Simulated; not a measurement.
# S2, PBE: a self-consistent calculation at fixed positions

Program: an electronic-structure code (development build), plane waves with its own PAW datasets. The system is an isolated atom, molecule or cluster in a periodic box.

## Input

Lengths are in Å, energies in eV and positions fractional. Keys for the starting density, mixing and convergence are left out.

```yaml
crystal:
  lattice:
    - [13.192023, 0.0, 0.0]
    - [0.0, 13.663497, 0.0]
    - [0.0, 0.0, 9.737854]
  atoms:
    - { symbol: S, position: [0.648549, 0.964948, 0.52728] }
    - { symbol: S, position: [0.761336, 0.831535, 0.597767] }
kpoints:
  mp_grid: { grid: [1, 1, 1], shift: [0.0, 0.0, 0.0] }
magnetization:
  spin_polarized: false
scf:
  occupations: { method: cold, width: 0.081 }
  lower_state_search: "off"
hamiltonian:
  pseudopotentials: { kind: paw }
  xc: pbe
basis:
  ecutwfc: 420
```

## Result

- Free energy: -1800.5130 eV per cell, -900.2565 eV per atom (its zero depends on the PAW datasets)
- Energy extrapolated to zero smearing: -1800.4953 eV per cell
- Valence electrons: 12
- k-points at the start of the run: 1
- Spin: not polarised

Electrons near each atom are the smooth valence density's integral over a sphere (radii in Å: S 1.32). The spheres may overlap, only waves up to 11 Å⁻¹ are summed, and the values aren't ionic charges.

| Atom | Electrons |
|---|---|
| S 1 | 4.79 |
| S 2 | 4.79 |

Long-wave Fourier components of the smooth valence density, as its integral over the cell times exp(-iG·r), in electrons:

| h k l | d, Å | Re | Im |
|---|---|---|---|
| 0 1 0 | 13.664 | 8.44 | 6.27 |
| 1 0 0 | 13.192 | -3.00 | 10.3 |
| 0 0 1 | 9.738 | -9.90 | 4.10 |
| 1 1 0 | 9.491 | -8.69 | 6.58 |
| 1 -1 0 | 9.491 | 2.77 | 7.43 |
| 0 1 1 | 7.930 | -9.98 | -2.51 |
| 0 1 -1 | 7.930 | -4.36 | -7.29 |
| 1 0 1 | 7.835 | -0.97 | -8.78 |
| 1 0 -1 | 7.835 | 6.48 | -8.09 |
| 0 2 0 | 6.832 | 1.96 | 6.53 |
| 1 1 1 | 6.797 | 4.99 | -8.52 |
| 1 1 -1 | 6.797 | 9.30 | -2.43 |
| 1 -1 1 | 6.797 | -3.81 | -4.10 |
| 1 -1 -1 | 6.797 | 0.31 | -8.57 |

This state isn't known to be the ground state.
